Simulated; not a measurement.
# O2FeH4Br2, r2SCAN: a self-consistent calculation at fixed positions

Program: an electronic-structure code (development build), plane waves with its own PAW datasets. The cell is a known structure type with other elements put in, then strained and with its atoms displaced. It was generated, and needn't be a real material.

## Input

Lengths are in Å, energies in eV and positions fractional. Keys for the starting density, mixing and convergence are left out.

```yaml
crystal:
  lattice:
    - [3.727976, 4.346816, 0.010833]
    - [3.736387, -4.354076, -0.023107]
    - [0.534674, -0.014911, -3.690132]
  atoms:
    - { symbol: O, position: [0.243752, 0.759308, 0.997148] }
    - { symbol: O, position: [0.760346, 0.240144, 0.0007] }
    - { symbol: Fe, position: [0.999604, 0.99927, 0.004172] }
    - { symbol: H, position: [0.386431, 0.773959, 0.857755] }
    - { symbol: H, position: [0.22801, 0.612994, 0.147474] }
    - { symbol: H, position: [0.614983, 0.226565, 0.146648] }
    - { symbol: H, position: [0.771811, 0.387024, 0.858035] }
    - { symbol: Br, position: [0.242183, 0.238878, 0.444316] }
    - { symbol: Br, position: [0.75643, 0.758825, 0.561048] }
kpoints:
  mp_grid: { grid: [3, 3, 5], shift: [0.0, 0.0, 0.5] }
magnetization:
  spin_polarized: false
scf:
  occupations: { method: fermi_dirac }
  lower_state_search: "off"
hamiltonian:
  pseudopotentials: { kind: paw }
  xc: r2scan
basis:
  ecutwfc: 500
```

## Result

- Free energy: -11274.0523 eV per cell, -1252.6725 eV per atom (its zero depends on the PAW datasets)
- Energy extrapolated to zero smearing: -11274.0517 eV per cell
- Valence electrons: 46
- k-points at the start of the run: 23
- Spin: not polarised

Electrons near each atom are the smooth valence density's integral over a sphere (radii in Å: O 0.95, Fe 1.40, H 0.66, Br 1.40). The spheres may overlap, only waves up to 11 Å⁻¹ are summed, and the values aren't ionic charges.

| Atom | Electrons |
|---|---|
| O 1 | 6.10 |
| O 2 | 6.08 |
| Fe 3 | 15.35 |
| H 4 | 1.19 |
| H 5 | 1.09 |
| H 6 | 1.12 |
| H 7 | 1.12 |
| Br 8 | 6.14 |
| Br 9 | 6.14 |

Long-wave Fourier components of the smooth valence density, as the integral over the cell of the density times exp(-iG·r), in electrons:

| h k l | d, Å | Re | Im |
|---|---|---|---|
| 0 1 0 | 5.633 | 14.7 | 0.07 |
| 1 0 0 | 5.628 | 14.4 | 0.03 |
| 1 -1 0 | 4.350 | 9.90 | 0.10 |
| 1 1 0 | 3.693 | 16.0 | -0.12 |
| 0 0 1 | 3.689 | 16.6 | -0.16 |
| 0 1 1 | 3.264 | 8.88 | -0.22 |
| 1 0 1 | 3.246 | 9.12 | -0.25 |
| 1 0 -1 | 2.946 | 13.3 | 0.35 |
| 0 1 -1 | 2.934 | 13.4 | 0.38 |
| 1 -1 -1 | 2.825 | -3.28 | 0.37 |
| 1 1 1 | 2.823 | 25.9 | -0.31 |
| 0 2 0 | 2.816 | -3.45 | 0.00 |
| 2 0 0 | 2.814 | -3.49 | 0.23 |
| 1 -1 1 | 2.803 | -3.22 | -0.14 |

This state isn't known to be the ground state. Spin polarisation was switched off, and a magnetic state may lie much lower.
